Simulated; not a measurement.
# Hg3Sn3Rh3, r2SCAN: a self-consistent calculation at fixed positions

Program: an electronic-structure code (development build), plane waves with its own PAW datasets. The cell is a known structure type with other elements put in, then strained and with its atoms displaced. It was generated, and needn't be a real material.

## Input

Lengths are in Å, energies in eV and positions fractional. Keys for the starting density, mixing and convergence are left out.

```yaml
crystal:
  lattice:
    - [3.846405, 6.574207, 0.02065]
    - [-3.809676, 6.553001, 0.020462]
    - [9.1e-05, 0.011551, 3.756389]
  atoms:
    - { symbol: Hg, position: [0.395627, 0.602004, 0.992494] }
    - { symbol: Hg, position: [0.557096, 0.026117, 0.062674] }
    - { symbol: Hg, position: [0.031081, 0.393286, 0.935018] }
    - { symbol: Sn, position: [0.706889, 0.255635, 0.48562] }
    - { symbol: Sn, position: [0.26418, 0.984132, 0.536889] }
    - { symbol: Sn, position: [0.980098, 0.749571, 0.493702] }
    - { symbol: Rh, position: [0.356434, 0.336012, 0.492788] }
    - { symbol: Rh, position: [0.661619, 0.657884, 0.490175] }
    - { symbol: Rh, position: [0.973362, 0.99445, 0.985635] }
kpoints:
  mp_grid: { grid: [3, 3, 5], shift: [0.0, 0.0, 0.5] }
magnetization:
  spin_polarized: false
scf:
  occupations: { method: gaussian, width: 0.1929 }
  lower_state_search: "off"
hamiltonian:
  pseudopotentials: { kind: paw }
  xc: r2scan
basis:
  ecutwfc: 500
```

## Result

- Free energy: -78844.9351 eV per cell, -8760.5483 eV per atom (its zero depends on the PAW datasets)
- Energy extrapolated to zero smearing: -78844.9121 eV per cell
- Valence electrons: 153
- k-points at the start of the run: 23
- Spin: not polarised

Electrons near each atom are the smooth valence density's integral over a sphere (radii in Å: Hg 1.40, Sn 1.40, Rh 1.40). The spheres may overlap, only waves up to 11 Å⁻¹ are summed, and the values aren't ionic charges.

| Atom | Electrons |
|---|---|
| Hg 1 | 18.61 |
| Hg 2 | 18.64 |
| Hg 3 | 18.55 |
| Sn 4 | 12.35 |
| Sn 5 | 12.17 |
| Sn 6 | 12.25 |
| Rh 7 | 16.31 |
| Rh 8 | 16.04 |
| Rh 9 | 16.36 |

Long-wave Fourier components of the smooth valence density, as its integral over the cell times exp(-iG·r), in electrons:

| h k l | d, Å | Re | Im |
|---|---|---|---|
| 1 0 0 | 6.630 | -8.16 | -3.41 |
| 0 1 0 | 6.597 | -0.04 | -1.90 |
| 1 1 0 | 6.563 | 0.01 | 7.30 |
| 1 -1 0 | 3.828 | 8.03 | 5.96 |
| 2 1 0 | 3.808 | 3.47 | -3.75 |
| 1 2 0 | 3.790 | 13.5 | 13.5 |
| 0 0 1 | 3.756 | 0.50 | 1.65 |
| 2 0 0 | 3.315 | 21.7 | 3.02 |
| 0 2 0 | 3.299 | 12.1 | -1.35 |
| 2 2 0 | 3.282 | 13.0 | 7.09 |
| 1 0 1 | 3.273 | 14.9 | 4.94 |
| 1 1 1 | 3.269 | 11.6 | 1.69 |
| 0 1 1 | 3.269 | 8.92 | -7.86 |
| 1 0 -1 | 3.264 | 2.83 | -17.0 |

This state isn't known to be the ground state.
